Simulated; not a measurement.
# Te8Au4Cl4, PBE: a self-consistent calculation at fixed positions

Program: an electronic-structure code (development build), plane waves with its own PAW datasets. The cell is strained, with displaced atoms. It was generated, and needn't be a real material.

## Input

Lengths are in Å, energies in eV and positions fractional. Keys for the starting density, mixing and convergence are left out.

```yaml
crystal:
  lattice:
    - [7.915192, -0.113078, -0.032921]
    - [2.062249, -5.998969, -0.008672]
    - [0.035922, -0.000654, -8.779285]
  atoms:
    - { symbol: Te, position: [0.328241, 0.794316, 0.937517] }
    - { symbol: Te, position: [0.80913, 0.795546, 0.94407] }
    - { symbol: Te, position: [0.178199, 0.232962, 0.453023] }
    - { symbol: Te, position: [0.694819, 0.243797, 0.440673] }
    - { symbol: Te, position: [0.197858, 0.187967, 0.070597] }
    - { symbol: Te, position: [0.693034, 0.19985, 0.044268] }
    - { symbol: Te, position: [0.309191, 0.784424, 0.572908] }
    - { symbol: Te, position: [0.810349, 0.753178, 0.549276] }
    - { symbol: Au, position: [0.048827, 0.851972, 0.73128] }
    - { symbol: Au, position: [0.530806, 0.866594, 0.733789] }
    - { symbol: Au, position: [0.450086, 0.208176, 0.232763] }
    - { symbol: Au, position: [0.948357, 0.172581, 0.250694] }
    - { symbol: Cl, position: [0.397884, 0.32383, 0.765579] }
    - { symbol: Cl, position: [0.926388, 0.294653, 0.759886] }
    - { symbol: Cl, position: [0.086361, 0.672932, 0.257429] }
    - { symbol: Cl, position: [0.565965, 0.688828, 0.252312] }
kpoints:
  mp_grid: { grid: [3, 3, 2], shift: [0.5, 0.5, 0.5] }
magnetization:
  spin_polarized: false
scf:
  occupations: { method: fermi_dirac }
  lower_state_search: "off"
hamiltonian:
  pseudopotentials: { kind: paw }
  xc: pbe
basis:
  ecutwfc: 420
```

## Result

- Free energy: -112756.2411 eV per cell, -7047.2651 eV per atom (its zero depends on the PAW datasets)
- Energy extrapolated to zero smearing: -112756.1967 eV per cell
- Valence electrons: 232
- k-points at the start of the run: 9
- Spin: not polarised

Electrons near each atom are the smooth valence density's integral over a sphere (radii in Å: Te 1.40, Au 1.40, Cl 1.28). The spheres may overlap, only waves up to 11 Å⁻¹ are summed, and the values aren't ionic charges.

| Atom | Electrons |
|---|---|
| Te 1 | 14.15 |
| Te 2 | 14.12 |
| Te 3 | 14.00 |
| Te 4 | 14.05 |
| Te 5 | 14.26 |
| Te 6 | 14.21 |
| Te 7 | 14.28 |
| Te 8 | 13.99 |
| Au 9 | 18.05 |
| Au 10 | 18.11 |
| Au 11 | 18.02 |
| Au 12 | 18.06 |
| Cl 13 | 6.17 |
| Cl 14 | 6.18 |
| Cl 15 | 6.15 |
| Cl 16 | 6.14 |

Long-wave Fourier components of the smooth valence density, as its integral over the cell times exp(-iG·r), in electrons:

| h k l | d, Å | Re | Im |
|---|---|---|---|
| 0 0 1 | 8.779 | -1.56 | 1.52 |
| 1 0 0 | 7.448 | -0.81 | -2.28 |
| 0 1 0 | 5.969 | 45.8 | -4.90 |
| 1 0 1 | 5.702 | -2.59 | -1.41 |
| 1 1 0 | 5.692 | 2.57 | -3.65 |
| 1 0 -1 | 5.658 | -9.02 | 1.72 |
| 0 1 -1 | 4.936 | 75.8 | -13.3 |
| 0 1 1 | 4.936 | -59.2 | 4.91 |
| 1 1 1 | 4.789 | 2.82 | 2.67 |
| 1 1 -1 | 4.763 | -3.55 | 5.52 |
| 0 0 2 | 4.389 | -7.70 | -8.37 |
| 1 -1 0 | 4.038 | 0.21 | -0.76 |
| 1 0 2 | 3.795 | -6.58 | 8.81 |
| 2 1 0 | 3.788 | -13.2 | -0.96 |

This state isn't known to be the ground state.
